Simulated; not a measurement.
# CsTe, PBE: a self-consistent calculation at fixed positions

Program: an electronic-structure code (development build), plane waves with its own PAW datasets. The cell is a known structure type with other elements put in, at an estimated volume. It was generated, and needn't be a real material.

## Input

Lengths are in Å, energies in eV and positions fractional. Keys for the starting density, mixing and convergence are left out.

```yaml
crystal:
  lattice:
    - [0.0, 3.548833, 3.548833]
    - [3.548833, 0.0, 3.548833]
    - [3.548833, 3.548833, 0.0]
  atoms:
    - { symbol: Cs, position: [0.0, 0.0, 0.0] }
    - { symbol: Te, position: [0.25, 0.25, 0.25] }
kpoints:
  mp_grid: { grid: [5, 5, 5], shift: [0.0, 0.0, 0.0] }
magnetization:
  spin_polarized: false
scf:
  occupations: { method: fermi_dirac }
  lower_state_search: "off"
hamiltonian:
  pseudopotentials: { kind: paw }
  xc: pbe
basis:
  ecutwfc: 420
```

## Result

- Free energy: -12649.7006 eV per cell, -6324.8503 eV per atom (its zero depends on the PAW datasets)
- Energy extrapolated to zero smearing: -12649.6534 eV per cell
- Valence electrons: 25
- k-points at the start of the run: 10
- Spin: not polarised

Electrons near each atom are the smooth valence density's integral over a sphere (radii in Å: Cs 1.40, Te 1.40). The spheres may overlap, only waves up to 11 Å⁻¹ are summed, and the values aren't ionic charges.

| Atom | Electrons |
|---|---|
| Cs 1 | 6.80 |
| Te 2 | 14.20 |

Long-wave Fourier components of the smooth valence density, as the integral over the cell of the density times exp(-iG·r), in electrons:

| h k l | d, Å | Re | Im |
|---|---|---|---|
| 0 1 0 | 4.098 | 4.79 | -11.8 |
| 1 0 0 | 4.098 | 4.79 | -11.8 |
| 0 0 1 | 4.098 | 4.79 | -11.8 |
| 1 1 1 | 4.098 | 4.79 | 11.8 |
| 0 1 1 | 3.549 | -6.72 | 0.00 |
| 1 0 1 | 3.549 | -6.72 | 0.00 |
| 1 1 0 | 3.549 | -6.72 | 0.00 |
| 1 -1 0 | 2.509 | 9.74 | 0.00 |
| 0 1 -1 | 2.509 | 9.74 | 0.00 |
| 1 0 -1 | 2.509 | 9.74 | 0.00 |
| 1 1 2 | 2.509 | 9.74 | 0.00 |
| 1 2 1 | 2.509 | 9.74 | 0.00 |
| 2 1 1 | 2.509 | 9.74 | 0.00 |
| 0 2 1 | 2.140 | 0.96 | 6.52 |

This state isn't known to be the ground state.
